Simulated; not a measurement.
# Cd2Cl2C2H2, PBE with spin-orbit coupling: a self-consistent calculation at fixed positions

Program: an electronic-structure code (development build), plane waves with its own PAW datasets. The cell is a known structure type with other elements put in, at an estimated volume. It was generated, and needn't be a real material.

## Input

Lengths are in Å, energies in eV and positions fractional. Keys for the starting density, mixing and convergence are left out.

```yaml
crystal:
  lattice:
    - [1.838976, 3.185198, 0.0]
    - [-1.838976, 3.185198, 0.0]
    - [0.0, 0.0, 10.320376]
  atoms:
    - { symbol: Cd, position: [0.3333, 0.3334, 0.0] }
    - { symbol: Cd, position: [0.6666, 0.6667, 0.5] }
    - { symbol: Cl, position: [0.3333, 0.3334, 0.337] }
    - { symbol: Cl, position: [0.6666, 0.6667, 0.837] }
    - { symbol: C, position: [0.0, 0.0, 0.1] }
    - { symbol: C, position: [0.0, 0.0, 0.6] }
    - { symbol: H, position: [0.0, 0.0, 0.0] }
    - { symbol: H, position: [0.0, 0.0, 0.5] }
kpoints:
  mp_grid: { grid: [6, 6, 2], shift: [0.0, 0.0, 0.5] }
magnetization:
  noncollinear: true
  spin_orbit: true
scf:
  occupations: { method: fermi_dirac, width: 0.0279 }
hamiltonian:
  pseudopotentials: { kind: paw_fr }
  xc: pbe
basis:
  ecutwfc: 420
```

## Result

- Free energy: -19198.6524 eV per cell, -2399.8316 eV per atom (its zero depends on the PAW datasets)
- Energy extrapolated to zero smearing: -19198.6441 eV per cell
- Valence electrons: 64
- k-points at the start of the run: 21
- Spin: spinor wavefunctions, with every site's spin moment under 0.01 μB

Electrons near each atom are the smooth valence density's integral over a sphere (radii in Å: Cd 1.40, Cl 1.28, C 1.06, H 0.66). The spheres may overlap, only waves up to 11 Å⁻¹ are summed, and the values aren't ionic charges.

| Atom | Electrons |
|---|---|
| Cd 1 | 18.77 |
| Cd 2 | 18.77 |
| Cl 3 | 6.16 |
| Cl 4 | 6.16 |
| C 5 | 3.65 |
| C 6 | 3.65 |
| H 7 | 1.01 |
| H 8 | 1.01 |

Long-wave Fourier components of the smooth valence density, as its integral over the cell times exp(-iG·r), in electrons:

| h k l | d, Å | Re | Im |
|---|---|---|---|
| 0 0 2 | 5.160 | 32.5 | 3.45 |
| 0 1 0 | 3.185 | -11.4 | 0.01 |
| 1 0 0 | 3.185 | -11.4 | -0.01 |
| 1 1 0 | 3.185 | -11.4 | 0.00 |
| 0 1 1 | 3.043 | -5.28 | -20.2 |
| 0 1 -1 | 3.043 | 5.26 | -20.2 |
| 1 0 1 | 3.043 | -5.26 | -20.2 |
| 1 0 -1 | 3.043 | 5.28 | -20.2 |
| 1 1 1 | 3.043 | 5.27 | 20.2 |
| 1 1 -1 | 3.043 | -5.27 | 20.2 |
| 0 1 2 | 2.710 | -8.79 | -6.53 |
| 0 1 -2 | 2.710 | -8.79 | 6.53 |
| 1 0 2 | 2.710 | -8.79 | -6.53 |
| 1 0 -2 | 2.710 | -8.79 | 6.53 |

A later search on this cell and these settings reached a state 1.1 meV per atom lower, so the state above isn't the ground state.
